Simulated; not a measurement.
# K4Pb2Cd, a composed functional: a self-consistent calculation at fixed positions

Program: an electronic-structure code (development build), plane waves with its own PAW datasets. The cell is a crystal's, with a point defect. It was generated, and needn't be a real material.

## Input

Lengths are in Å, energies in eV and positions fractional. Keys for the starting density, mixing and convergence are left out.

```yaml
crystal:
  lattice:
    - [-6.403774, 0.221294, 0.019495]
    - [0.130846, -4.374864, 5.664725]
    - [-0.163916, 4.212356, 5.537122]
  atoms:
    - { symbol: K, position: [0.774518, 0.294398, 0.976232] }
    - { symbol: K, position: [0.239629, 0.004671, 0.311755] }
    - { symbol: K, position: [0.80256, 0.978521, 0.62752] }
    - { symbol: K, position: [0.311178, 0.679017, 0.949896] }
    - { symbol: Pb, position: [0.758245, 0.76203, 0.239022] }
    - { symbol: Pb, position: [0.217423, 0.263325, 0.822167] }
    - { symbol: Cd, position: [0.52221, 0.478403, 0.533127] }
kpoints:
  mp_grid: { grid: [2, 2, 2], shift: [0, 0, 0] }
magnetization:
  spin_polarized: false
scf:
  occupations: { method: fermi_dirac }
hamiltonian:
  pseudopotentials: { kind: paw }
  xc: { preset: r2scan0, exx: 0.065 }
basis:
  ecutwfc: 500
```

## Result

The hybrid ran on the mesh above. Its free energy and density were then corrected to a 3×3×3 mesh, by adding the change that an r2SCAN run showed between the two meshes.

- Free energy: -38278.4736 eV per cell, -5468.3534 eV per atom (its zero depends on the PAW datasets)
- Valence electrons: 84
- k-points at the start of the run: 8
- Spin: not polarised

Electrons near each atom are the smooth valence density's integral over a sphere (radii in Å: K 1.40, Pb 1.40, Cd 1.40). The spheres may overlap, only waves up to 11 Å⁻¹ are summed, and the values aren't ionic charges.

| Atom | Electrons |
|---|---|
| K 1 | 7.86 |
| K 2 | 7.83 |
| K 3 | 7.83 |
| K 4 | 7.83 |
| Pb 5 | 12.04 |
| Pb 6 | 12.08 |
| Cd 7 | 18.72 |

Long-wave Fourier components of the smooth valence density, as its integral over the cell times exp(-iG·r), in electrons:

| h k l | d, Å | Re | Im |
|---|---|---|---|
| 0 1 0 | 6.905 | -8.43 | -2.16 |
| 0 0 1 | 6.710 | -4.97 | 4.48 |
| 1 0 0 | 6.392 | -13.6 | 2.84 |
| 0 1 1 | 5.599 | 24.7 | -11.3 |
| 1 -1 0 | 4.815 | 29.9 | 2.23 |
| 1 0 1 | 4.770 | 24.1 | -8.93 |
| 1 1 0 | 4.576 | 9.85 | -2.50 |
| 1 0 -1 | 4.499 | 4.46 | -5.70 |
| 0 1 -1 | 4.285 | -13.8 | 4.60 |
| 1 1 1 | 4.228 | -17.6 | 3.23 |
| 1 -1 -1 | 4.196 | -10.1 | 6.56 |
| 1 -1 1 | 3.678 | -33.0 | 8.21 |
| 0 2 1 | 3.460 | -33.3 | -4.61 |
| 0 2 0 | 3.452 | 0.07 | 6.45 |

This state isn't known to be the ground state.
